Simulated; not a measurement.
# S4TiZr, a composed functional: a self-consistent calculation at fixed positions

Program: an electronic-structure code (development build), plane waves with its own PAW datasets. The cell is a crystal's, with a point defect. It was generated, and needn't be a real material.

## Input

Lengths are in Å, energies in eV and positions fractional. Keys for the starting density, mixing and convergence are left out.

```yaml
crystal:
  lattice:
    - [5.832659, -0.010756, -0.004305]
    - [-0.006469, 3.5634, 0.022234]
    - [-0.004376, 0.037572, 5.859405]
  atoms:
    - { symbol: S, position: [0.238992, 0.986094, 0.326033] }
    - { symbol: Ti, position: [0.735128, 0.002965, 0.686943] }
    - { symbol: S, position: [0.034839, 0.985018, 0.99826] }
    - { symbol: S, position: [0.242242, 0.475962, 0.82483] }
    - { symbol: S, position: [0.760869, 0.525328, 0.179041] }
    - { symbol: Zr, position: [0.985743, 0.491289, 0.498113] }
kpoints:
  mp_grid: { grid: [2, 4, 2], shift: [0, 0, 0] }
magnetization:
  spin_polarized: false
scf:
  occupations: { method: fermi_dirac }
hamiltonian:
  pseudopotentials: { kind: paw }
  xc:
    exchange: pbe
    correlation: pbe
    exx: [{ coeff: 0.179, omega: 0.773 }, { coeff: 0.042 }]
basis:
  ecutwfc: 420
```

## Result

The hybrid ran on the mesh above. Its free energy and density were then corrected to a 3×5×3 mesh, by adding the change that a PBE run showed between the two meshes.

- Free energy: -10291.8988 eV per cell, -1715.3165 eV per atom (its zero depends on the PAW datasets)
- Valence electrons: 48
- k-points at the start of the run: 12
- Spin: not polarised

Electrons near each atom are the smooth valence density's integral over a sphere (radii in Å: S 1.32, Ti 1.40, Zr 1.40). The spheres may overlap, only waves up to 11 Å⁻¹ are summed, and the values aren't ionic charges.

| Atom | Electrons |
|---|---|
| S 1 | 5.38 |
| Ti 2 | 10.77 |
| S 3 | 5.35 |
| S 4 | 5.32 |
| S 5 | 5.33 |
| Zr 6 | 10.57 |

Long-wave Fourier components of the smooth valence density, as its integral over the cell times exp(-iG·r), in electrons:

| h k l | d, Å | Re | Im |
|---|---|---|---|
| 0 0 1 | 5.859 | -6.89 | 4.95 |
| 1 0 0 | 5.833 | 14.2 | 5.19 |
| 1 0 -1 | 4.137 | 0.61 | -2.23 |
| 1 0 1 | 4.131 | -8.67 | -4.23 |
| 0 1 0 | 3.563 | 0.90 | 0.08 |
| 0 1 1 | 3.062 | 3.33 | 5.05 |
| 1 -1 0 | 3.046 | -3.76 | 3.57 |
| 1 1 0 | 3.036 | -4.49 | 3.47 |
| 0 1 -1 | 3.027 | 1.14 | -4.04 |
| 0 0 2 | 2.929 | -1.39 | -2.75 |
| 2 0 0 | 2.916 | -6.41 | -1.29 |
| 1 -1 -1 | 2.715 | 19.5 | -1.51 |
| 1 1 1 | 2.707 | -4.90 | -1.52 |
| 1 -1 1 | 2.690 | -4.13 | -2.34 |

This state isn't known to be the ground state.
